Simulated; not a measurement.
# Pd2Rb2Cl6, a composed functional: a self-consistent calculation at fixed positions

Program: an electronic-structure code (development build), plane waves with its own PAW datasets. The cell is a known structure type with other elements put in, at an estimated volume. It was generated, and needn't be a real material.

## Input

Lengths are in Å, energies in eV and positions fractional. Keys for the starting density, mixing and convergence are left out.

```yaml
crystal:
  lattice:
    - [0.0, 7.38206761, 0.0]
    - [7.38206761, 0.0, 0.0]
    - [3.69103431, 3.69103431, -5.35668109]
  atoms:
    - { symbol: Pd, position: [0.0, 0.0, 0.0] }
    - { symbol: Pd, position: [0.5, 0.5, 0.0] }
    - { symbol: Rb, position: [0.75, 0.25, 0.5] }
    - { symbol: Rb, position: [0.25, 0.75, 0.5] }
    - { symbol: Cl, position: [0.288, 0.288, 0.424] }
    - { symbol: Cl, position: [0.712, 0.712, 0.576] }
    - { symbol: Cl, position: [0.228, 0.228, 0.0] }
    - { symbol: Cl, position: [0.228, 0.772, 0.0] }
    - { symbol: Cl, position: [0.772, 0.772, 0.0] }
    - { symbol: Cl, position: [0.772, 0.228, 0.0] }
kpoints:
  mp_grid: { grid: [3, 3, 4], shift: [0.0, 0.0, 0.5] }
magnetization:
  spin_polarized: false
scf:
  occupations: { method: gaussian, width: 0.1877 }
  lower_state_search: "off"
hamiltonian:
  pseudopotentials: { kind: paw }
  xc:
    exchange: { pbe: { weight: 1.0, kappa: 0.876, mu: 0.2608 } }
    correlation: pbesol
basis:
  ecutwfc: 420
```

## Result

- Free energy: -27187.1342 eV per cell, -2718.7134 eV per atom (its zero depends on the PAW datasets)
- Energy extrapolated to zero smearing: -27187.1108 eV per cell
- Valence electrons: 96
- k-points at the start of the run: 12
- Spin: not polarised

Electrons near each atom are the smooth valence density's integral over a sphere (radii in Å: Pd 1.40, Rb 1.40, Cl 1.28). The spheres may overlap, only waves up to 11 Å⁻¹ are summed, and the values aren't ionic charges.

| Atom | Electrons |
|---|---|
| Pd 1 | 17.17 |
| Pd 2 | 17.10 |
| Rb 3 | 7.42 |
| Rb 4 | 7.42 |
| Cl 5 | 6.24 |
| Cl 6 | 6.24 |
| Cl 7 | 6.19 |
| Cl 8 | 6.19 |
| Cl 9 | 6.19 |
| Cl 10 | 6.19 |

Long-wave Fourier components of the smooth valence density, as its integral over the cell times exp(-iG·r), in electrons:

| h k l | d, Å | Re | Im |
|---|---|---|---|
| 0 1 0 | 6.079 | 0.48 | 0.00 |
| 0 1 1 | 6.079 | 0.47 | 0.00 |
| 1 0 0 | 6.079 | 0.48 | 0.00 |
| 1 0 1 | 6.079 | 0.47 | 0.00 |
| 0 0 1 | 5.357 | 30.0 | 0.00 |
| 1 1 1 | 5.220 | 29.0 | 0.00 |
| 1 -1 0 | 5.220 | 29.0 | 0.00 |
| 1 1 0 | 3.739 | 29.3 | 0.00 |
| 1 1 2 | 3.739 | 29.3 | 0.00 |
| 1 -1 1 | 3.739 | 29.3 | 0.00 |
| 1 -1 -1 | 3.739 | 29.3 | 0.00 |
| 0 2 1 | 3.691 | 28.5 | 0.00 |
| 2 0 1 | 3.691 | 28.5 | 0.00 |
| 0 1 -1 | 3.215 | 7.22 | 0.00 |

This state isn't known to be the ground state.
